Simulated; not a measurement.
# Fe2Sb2, r2SCAN: a self-consistent calculation at fixed positions

Program: an electronic-structure code (development build), plane waves with its own PAW datasets. The cell is a known structure type with other elements put in, at an estimated volume. It was generated, and needn't be a real material.

## Input

Lengths are in Å, energies in eV and positions fractional. Keys for the starting density, mixing and convergence are left out.

```yaml
crystal:
  lattice:
    - [5.61839473, 2.80919737, 2.80919737]
    - [2.80919737, 5.61839473, 2.80919737]
    - [2.80919737, 2.80919737, 5.61839473]
  atoms:
    - { symbol: Fe, position: [0.0, 0.0, 0.0], spin: 5.0 }
    - { symbol: Fe, position: [0.5, 0.5, 0.5], spin: -5.0 }
    - { symbol: Sb, position: [0.25, 0.25, 0.25] }
    - { symbol: Sb, position: [0.75, 0.75, 0.75] }
kpoints:
  mp_grid: { grid: [5, 5, 5], shift: [0.0, 0.0, 0.0] }
magnetization:
  spin_polarized: true
scf:
  occupations: { method: fermi_dirac, width: 0.0894 }
hamiltonian:
  pseudopotentials: { kind: paw }
  xc: r2scan
basis:
  ecutwfc: 500
```

## Result

- Free energy: -21968.2513 eV per cell, -5492.0628 eV per atom (its zero depends on the PAW datasets)
- Energy extrapolated to zero smearing: -21968.2058 eV per cell
- Valence electrons: 62
- k-points at the start of the run: 19
- Spin: collinear
- Total spin moment of the cell: about 0.0 μB

Electrons near each atom are the smooth valence density's integral over a sphere (radii in Å: Fe 1.40, Sb 1.40). The spheres may overlap, only waves up to 11 Å⁻¹ are summed, and the values aren't ionic charges. The spin moments are the program's own, from other spheres that don't overlap.

| Atom | Electrons | Spin moment, μB |
|---|---|---|
| Fe 1 | 15.13 | 3.31 |
| Fe 2 | 15.13 | -3.31 |
| Sb 3 | 13.16 | 0.00 |
| Sb 4 | 13.16 | 0.00 |

Long-wave Fourier components of the smooth valence density, as its integral over the cell times exp(-iG·r), in electrons:

| h k l | d, Å | Re | Im |
|---|---|---|---|
| 2 2 2 | 3.244 | 4.70 | 0.00 |
| 0 1 1 | 3.244 | 4.71 | 0.00 |
| 1 0 1 | 3.244 | 4.71 | 0.00 |
| 1 1 0 | 3.244 | 4.71 | 0.00 |
| 1 2 1 | 2.809 | 38.5 | 0.00 |
| 2 1 1 | 2.809 | 38.5 | 0.00 |
| 1 1 2 | 2.809 | 38.5 | 0.00 |
| 3 2 3 | 1.986 | 28.3 | 0.00 |
| 2 3 3 | 1.986 | 28.3 | 0.00 |
| 3 3 2 | 1.986 | 28.3 | 0.00 |
| 0 1 -1 | 1.986 | 28.3 | 0.00 |
| 1 0 -1 | 1.986 | 28.3 | 0.00 |
| 1 -1 0 | 1.986 | 28.3 | 0.00 |
| 3 4 3 | 1.694 | 4.76 | 0.00 |

This state isn't known to be the ground state.
